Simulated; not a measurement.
# Dy4In4Pt4, LDA: a self-consistent calculation at fixed positions

Program: an electronic-structure code (development build), plane waves with its own PAW datasets. The cell is a known structure type with other elements put in, then strained and with its atoms displaced. It was generated, and needn't be a real material.

## Input

Lengths are in Å, energies in eV and positions fractional. Keys for the starting density, mixing and convergence are left out.

```yaml
crystal:
  lattice:
    - [7.027706, -0.038465, 0.118111]
    - [-0.02302, 4.318941, 0.016832]
    - [0.145128, 0.034558, 8.703082]
  atoms:
    - { symbol: Dy, position: [0.032471, 0.250628, 0.836784] }
    - { symbol: Dy, position: [0.452022, 0.778107, 0.325438] }
    - { symbol: Dy, position: [0.534258, 0.231626, 0.664074] }
    - { symbol: Dy, position: [0.962237, 0.717857, 0.181521] }
    - { symbol: In, position: [0.137027, 0.245636, 0.440747] }
    - { symbol: In, position: [0.36099, 0.756612, 0.929026] }
    - { symbol: In, position: [0.639404, 0.252086, 0.058718] }
    - { symbol: In, position: [0.868752, 0.748505, 0.560525] }
    - { symbol: Pt, position: [0.748778, 0.244702, 0.377986] }
    - { symbol: Pt, position: [0.754546, 0.743305, 0.866953] }
    - { symbol: Pt, position: [0.233362, 0.278227, 0.13981] }
    - { symbol: Pt, position: [0.269226, 0.747091, 0.624694] }
kpoints:
  mp_grid: { grid: [3, 4, 2], shift: [0.0, 0.0, 0.5] }
magnetization:
  spin_polarized: false
scf:
  occupations: { method: fermi_dirac }
  lower_state_search: "off"
hamiltonian:
  pseudopotentials: { kind: paw }
  xc: lda
basis:
  ecutwfc: 420
```

## Result

- Free energy: -112369.1576 eV per cell, -9364.0965 eV per atom (its zero depends on the PAW datasets)
- Energy extrapolated to zero smearing: -112367.5872 eV per cell
- Valence electrons: 204
- k-points at the start of the run: 12
- Spin: not polarised

Electrons near each atom are the smooth valence density's integral over a sphere (radii in Å: Dy 1.40, In 1.40, Pt 1.40). The spheres may overlap, only waves up to 11 Å⁻¹ are summed, and the values aren't ionic charges.

| Atom | Electrons |
|---|---|
| Dy 1 | 17.93 |
| Dy 2 | 17.94 |
| Dy 3 | 17.97 |
| Dy 4 | 17.97 |
| In 5 | 11.66 |
| In 6 | 11.59 |
| In 7 | 11.57 |
| In 8 | 11.61 |
| Pt 9 | 17.03 |
| Pt 10 | 17.03 |
| Pt 11 | 17.05 |
| Pt 12 | 17.05 |

Long-wave Fourier components of the smooth valence density, as the integral over the cell of the density times exp(-iG·r), in electrons:

| h k l | d, Å | Re | Im |
|---|---|---|---|
| 0 0 1 | 8.699 | -2.99 | -0.93 |
| 1 0 0 | 7.024 | 0.97 | -0.97 |
| 1 0 1 | 5.557 | 6.05 | -1.94 |
| 1 0 -1 | 5.378 | 10.3 | 4.19 |
| 0 0 2 | 4.350 | -9.71 | 2.00 |
| 0 1 0 | 4.319 | -1.07 | -0.24 |
| 0 1 1 | 3.881 | -6.28 | 2.54 |
| 0 1 -1 | 3.856 | -4.30 | -3.07 |
| 1 0 2 | 3.755 | -21.3 | 5.08 |
| 1 -1 0 | 3.697 | -8.82 | 2.81 |
| 1 1 0 | 3.661 | -5.60 | -1.42 |
| 1 0 -2 | 3.644 | 20.0 | -0.58 |
| 2 0 0 | 3.512 | -4.40 | 3.96 |
| 1 -1 1 | 3.416 | 16.1 | 5.48 |

This state isn't known to be the ground state. Spin polarisation was switched off, and a magnetic state may lie much lower.
